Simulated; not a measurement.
# NbCrF6, PBE +U: a self-consistent calculation at fixed positions

Program: an electronic-structure code (development build), plane waves with its own PAW datasets. The cell is strained, with displaced atoms. It was generated, and needn't be a real material.

## Input

Lengths are in Å, energies in eV and positions fractional. Keys for the starting density, mixing and convergence are left out.

```yaml
crystal:
  lattice:
    - [0.065404, 5.597698, -0.027028]
    - [5.648509, 0.065404, -0.061773]
    - [2.904081, 2.85217, -4.195329]
  atoms:
    - { symbol: Nb, position: [0.012042, 0.996346, 0.989585], spin: 1.0 }
    - { symbol: Cr, position: [0.498936, 0.500854, 0.003595], spin: -3.0 }
    - { symbol: F, position: [0.251986, 0.251302, 0.992888], spin: 0.0 }
    - { symbol: F, position: [0.251157, 0.757745, 0.00058], spin: 0.0 }
    - { symbol: F, position: [0.746936, 0.755047, 0.008369], spin: 0.0 }
    - { symbol: F, position: [0.758834, 0.243562, 0.009592], spin: 0.0 }
    - { symbol: F, position: [0.222083, 0.223188, 0.56868], spin: 0.0 }
    - { symbol: F, position: [0.774348, 0.793031, 0.426536], spin: 0.0 }
kpoints:
  mp_grid: { grid: [4, 4, 4], shift: [0.5, 0.5, 0.0] }
magnetization:
  spin_polarized: true
scf:
  occupations: { method: gaussian, width: 0.0138 }
hamiltonian:
  pseudopotentials: { kind: paw }
  xc: pbe
  hubbard:
    projectors: all-electron-ortho-atomic
    sites:
      - { species: Cr, l: d, u_eff: 3.06 }
      - { species: Nb, l: d, u_eff: 1.55 }
basis:
  ecutwfc: 420
```

## Result

- Free energy: -12781.9754 eV per cell, -1597.7469 eV per atom (its zero depends on the PAW datasets)
- Energy extrapolated to zero smearing: -12781.9754 eV per cell
- Valence electrons: 69
- k-points at the start of the run: 32
- Spin: collinear
- Total spin moment of the cell: about -3.0 μB

Electrons near each atom are the smooth valence density's integral over a sphere (radii in Å: Nb 1.40, Cr 1.40, F 0.96). The spheres may overlap, only waves up to 11 Å⁻¹ are summed, and the values aren't ionic charges. The spin moments are the program's own, from other spheres that don't overlap.

| Atom | Electrons | Spin moment, μB |
|---|---|---|
| Nb 1 | 12.83 | 0.35 |
| Cr 2 | 13.16 | -3.10 |
| F 3 | 6.77 | 0.02 |
| F 4 | 6.83 | 0.03 |
| F 5 | 6.78 | 0.02 |
| F 6 | 6.78 | 0.02 |
| F 7 | 6.86 | -0.03 |
| F 8 | 6.81 | -0.02 |

Long-wave Fourier components of the smooth valence density, as its integral over the cell times exp(-iG·r), in electrons:

| h k l | d, Å | Re | Im |
|---|---|---|---|
| 0 1 1 | 4.717 | 1.79 | 0.92 |
| 1 0 1 | 4.660 | 2.59 | 0.12 |
| 0 1 0 | 4.621 | 1.42 | 0.11 |
| 1 0 0 | 4.620 | 0.09 | -0.70 |
| 0 0 1 | 4.150 | 33.3 | -0.31 |
| 1 1 1 | 4.021 | 31.4 | -1.00 |
| 1 -1 0 | 3.930 | 31.1 | 0.70 |
| 1 1 2 | 2.921 | 6.17 | -0.61 |
| 1 -1 -1 | 2.866 | 5.43 | -0.96 |
| 1 1 0 | 2.856 | 5.47 | -0.13 |
| 1 -1 1 | 2.841 | 6.06 | -0.19 |
| 0 2 1 | 2.823 | 4.57 | 0.38 |
| 2 0 1 | 2.798 | 4.52 | 0.75 |
| 0 1 2 | 2.506 | -7.95 | 1.41 |

This state isn't known to be the ground state.
